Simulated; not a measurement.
# Ba2Hg, PBE: a self-consistent calculation at fixed positions

Program: an electronic-structure code (development build), plane waves with its own PAW datasets. The cell matches entry 1542139 of the Crystallography Open Database, at 1.042 times its volume per atom.

## Input

Lengths are in Å, energies in eV and positions fractional. Keys for the starting density, mixing and convergence are left out.

```yaml
crystal:
  lattice:
    - [0.0, 4.258021, 0.0]
    - [4.258021, 0.0, 0.0]
    - [2.129011, 2.129011, -7.699922]
  atoms:
    - { symbol: Ba, position: [0.37, 0.37, 0.26] }
    - { symbol: Ba, position: [0.63, 0.63, 0.74] }
    - { symbol: Hg, position: [0.0, 0.0, 0.0] }
kpoints:
  mp_grid: { grid: [5, 5, 3], shift: [0.0, 0.0, 0.5] }
magnetization:
  spin_polarized: false
scf:
  occupations: { method: fermi_dirac }
  lower_state_search: "off"
hamiltonian:
  pseudopotentials: { kind: paw }
  xc: pbe
basis:
  ecutwfc: 420
```

## Result

- Free energy: -25713.7549 eV per cell, -8571.2516 eV per atom (its zero depends on the PAW datasets)
- Energy extrapolated to zero smearing: -25713.7031 eV per cell
- Valence electrons: 40
- k-points at the start of the run: 24
- Spin: not polarised

Electrons near each atom are the smooth valence density's integral over a sphere (radii in Å: Ba 1.40, Hg 1.40). The spheres may overlap, only waves up to 11 Å⁻¹ are summed, and the values aren't ionic charges.

| Atom | Electrons |
|---|---|
| Ba 1 | 7.34 |
| Ba 2 | 7.34 |
| Hg 3 | 18.57 |

Long-wave Fourier components of the smooth valence density, as its integral over the cell times exp(-iG·r), in electrons:

| h k l | d, Å | Re | Im |
|---|---|---|---|
| 0 0 1 | 7.700 | 17.5 | 0.00 |
| 0 1 0 | 4.104 | 8.20 | 0.00 |
| 0 1 1 | 4.104 | 8.20 | 0.00 |
| 1 0 0 | 4.104 | 8.20 | 0.00 |
| 1 0 1 | 4.104 | 8.20 | 0.00 |
| 0 0 2 | 3.850 | 5.14 | 0.00 |
| 0 1 -1 | 3.277 | 19.4 | 0.00 |
| 1 0 -1 | 3.277 | 19.4 | 0.00 |
| 0 1 2 | 3.277 | 19.4 | 0.00 |
| 1 0 2 | 3.277 | 19.4 | 0.00 |
| 1 1 1 | 3.011 | 19.4 | 0.00 |
| 1 -1 0 | 3.011 | 19.4 | 0.00 |
| 1 1 0 | 2.804 | 11.2 | 0.00 |
| 1 1 2 | 2.804 | 11.2 | 0.00 |

This state isn't known to be the ground state.
